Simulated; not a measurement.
# Tl2Sn2Ba3, r2SCAN0: a self-consistent calculation at fixed positions

Program: an electronic-structure code (development build), plane waves with its own PAW datasets. The cell is a known structure type with other elements put in, then strained and with its atoms displaced. It was generated, and needn't be a real material.

## Input

Lengths are in Å, energies in eV and positions fractional. Keys for the starting density, mixing and convergence are left out.

```yaml
crystal:
  lattice:
    - [0.121825, 0.049295, 5.500243]
    - [4.907751, 0.135919, 0.107011]
    - [2.698203, 11.289359, -2.599374]
  atoms:
    - { symbol: Tl, position: [0.440582, 0.04078, 0.866493] }
    - { symbol: Tl, position: [0.545391, 0.942356, 0.13007] }
    - { symbol: Sn, position: [0.359466, 0.649419, 0.729905] }
    - { symbol: Sn, position: [0.631923, 0.346331, 0.272675] }
    - { symbol: Ba, position: [0.971689, 0.515856, 0.003571] }
    - { symbol: Ba, position: [0.187079, 0.804222, 0.355415] }
    - { symbol: Ba, position: [0.819341, 0.18817, 0.627583] }
kpoints:
  mp_grid: { grid: [2, 3, 1], shift: [0, 0, 0] }
magnetization:
  spin_polarized: false
scf:
  occupations: { method: cold, width: 0.0145 }
hamiltonian:
  pseudopotentials: { kind: paw }
  xc: r2scan0
basis:
  ecutwfc: 500
```

## Result

The hybrid ran on the mesh above. Its free energy and density were then corrected to a 4×4×2 mesh, by adding the change that an r2SCAN run showed between the two meshes.

- Free energy: -52886.9536 eV per cell, -7555.2791 eV per atom (its zero depends on the PAW datasets)
- Valence electrons: 84
- k-points at the start of the run: 4
- Spin: not polarised

Electrons near each atom are the smooth valence density's integral over a sphere (radii in Å: Tl 1.40, Sn 1.40, Ba 1.40). The spheres may overlap, only waves up to 11 Å⁻¹ are summed, and the values aren't ionic charges.

| Atom | Electrons |
|---|---|
| Tl 1 | 11.36 |
| Tl 2 | 11.35 |
| Sn 3 | 12.22 |
| Sn 4 | 12.22 |
| Ba 5 | 7.29 |
| Ba 6 | 7.30 |
| Ba 7 | 7.29 |

Long-wave Fourier components of the smooth valence density, as its integral over the cell times exp(-iG·r), in electrons:

| h k l | d, Å | Re | Im |
|---|---|---|---|
| 0 0 1 | 11.232 | 10.4 | -0.64 |
| 0 0 2 | 5.616 | -19.7 | -0.19 |
| 1 0 0 | 5.358 | -23.1 | -0.22 |
| 1 0 -1 | 5.319 | -21.5 | -0.23 |
| 0 1 1 | 4.841 | 0.66 | 2.20 |
| 0 1 0 | 4.733 | 4.38 | 1.53 |
| 1 0 1 | 4.464 | 5.00 | 0.46 |
| 1 0 -2 | 4.397 | 7.86 | 3.30 |
| 0 1 2 | 4.205 | 4.84 | -0.36 |
| 0 1 -1 | 4.001 | 10.9 | 1.40 |
| 0 0 3 | 3.744 | 6.99 | 0.31 |
| 1 1 0 | 3.738 | 7.09 | -1.21 |
| 1 1 1 | 3.603 | -21.7 | -1.78 |
| 1 -1 -1 | 3.581 | 7.16 | -1.43 |

This state isn't known to be the ground state.
